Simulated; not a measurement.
# Ca7N2Tl3, a composed functional: a self-consistent calculation at fixed positions

Program: an electronic-structure code (development build), plane waves with its own PAW datasets. The cell matches entry 1534071 of the Crystallography Open Database, at 0.977 times its volume per atom.

## Input

Lengths are in Å, energies in eV and positions fractional. Keys for the starting density, mixing and convergence are left out.

```yaml
crystal:
  lattice:
    - [4.862187, 0.0, 0.0]
    - [2.431094, -12.284613, 0.0]
    - [0.0, 0.0, -4.842341]
  atoms:
    - { symbol: Ca, position: [0.0, 0.0, 0.0] }
    - { symbol: "N", position: [0.1027, 0.7946, 0.0] }
    - { symbol: "N", position: [0.8973, 0.2054, 0.0] }
    - { symbol: Ca, position: [0.40004, 0.19992, 0.0] }
    - { symbol: Ca, position: [0.59996, 0.80008, 0.0] }
    - { symbol: Ca, position: [0.1982, 0.6036, 0.0] }
    - { symbol: Ca, position: [0.8018, 0.3964, 0.0] }
    - { symbol: Tl, position: [0.29317, 0.41366, 0.5] }
    - { symbol: Tl, position: [0.70683, 0.58634, 0.5] }
    - { symbol: Tl, position: [0.5, 0.0, 0.5] }
    - { symbol: Ca, position: [0.0998, 0.8004, 0.5] }
    - { symbol: Ca, position: [0.9002, 0.1996, 0.5] }
kpoints:
  mp_grid: { grid: [4, 2, 4], shift: [0.0, 0.5, 0.5] }
magnetization:
  spin_polarized: false
scf:
  occupations: { method: fermi_dirac, width: 0.0176 }
  lower_state_search: "off"
hamiltonian:
  pseudopotentials: { kind: paw }
  xc: { exchange: r2scan, correlation: pbe }
basis:
  ecutwfc: 500
```

## Result

- Free energy: -47900.6512 eV per cell, -3991.7209 eV per atom (its zero depends on the PAW datasets)
- Energy extrapolated to zero smearing: -47900.6475 eV per cell
- Valence electrons: 119
- k-points at the start of the run: 8
- Spin: not polarised

Electrons near each atom are the smooth valence density's integral over a sphere (radii in Å: Ca 1.40, N 1.02, Tl 1.40). The spheres may overlap, only waves up to 11 Å⁻¹ are summed, and the values aren't ionic charges.

| Atom | Electrons |
|---|---|
| Ca 1 | 8.46 |
| N 2 | 4.81 |
| N 3 | 4.81 |
| Ca 4 | 8.51 |
| Ca 5 | 8.51 |
| Ca 6 | 8.49 |
| Ca 7 | 8.49 |
| Tl 8 | 11.36 |
| Tl 9 | 11.36 |
| Tl 10 | 11.38 |
| Ca 11 | 8.51 |
| Ca 12 | 8.51 |

Long-wave Fourier components of the smooth valence density, as its integral over the cell times exp(-iG·r), in electrons:

| h k l | d, Å | Re | Im |
|---|---|---|---|
| 0 1 0 | 12.285 | 0.08 | 0.00 |
| 0 2 0 | 6.142 | -0.93 | 0.00 |
| 0 0 1 | 4.842 | 1.76 | 0.00 |
| 1 0 0 | 4.770 | 4.35 | 0.00 |
| 1 1 0 | 4.770 | 4.35 | 0.00 |
| 0 1 1 | 4.505 | 4.85 | 0.00 |
| 0 1 -1 | 4.505 | 4.85 | 0.00 |
| 1 2 0 | 4.181 | -3.40 | 0.00 |
| 1 -1 0 | 4.181 | -3.40 | 0.00 |
| 0 3 0 | 4.095 | -6.96 | 0.00 |
| 0 2 1 | 3.803 | -13.9 | 0.00 |
| 0 2 -1 | 3.803 | -13.9 | 0.00 |
| 1 3 0 | 3.456 | -13.0 | 0.00 |
| 1 -2 0 | 3.456 | -13.0 | 0.00 |

This state isn't known to be the ground state.
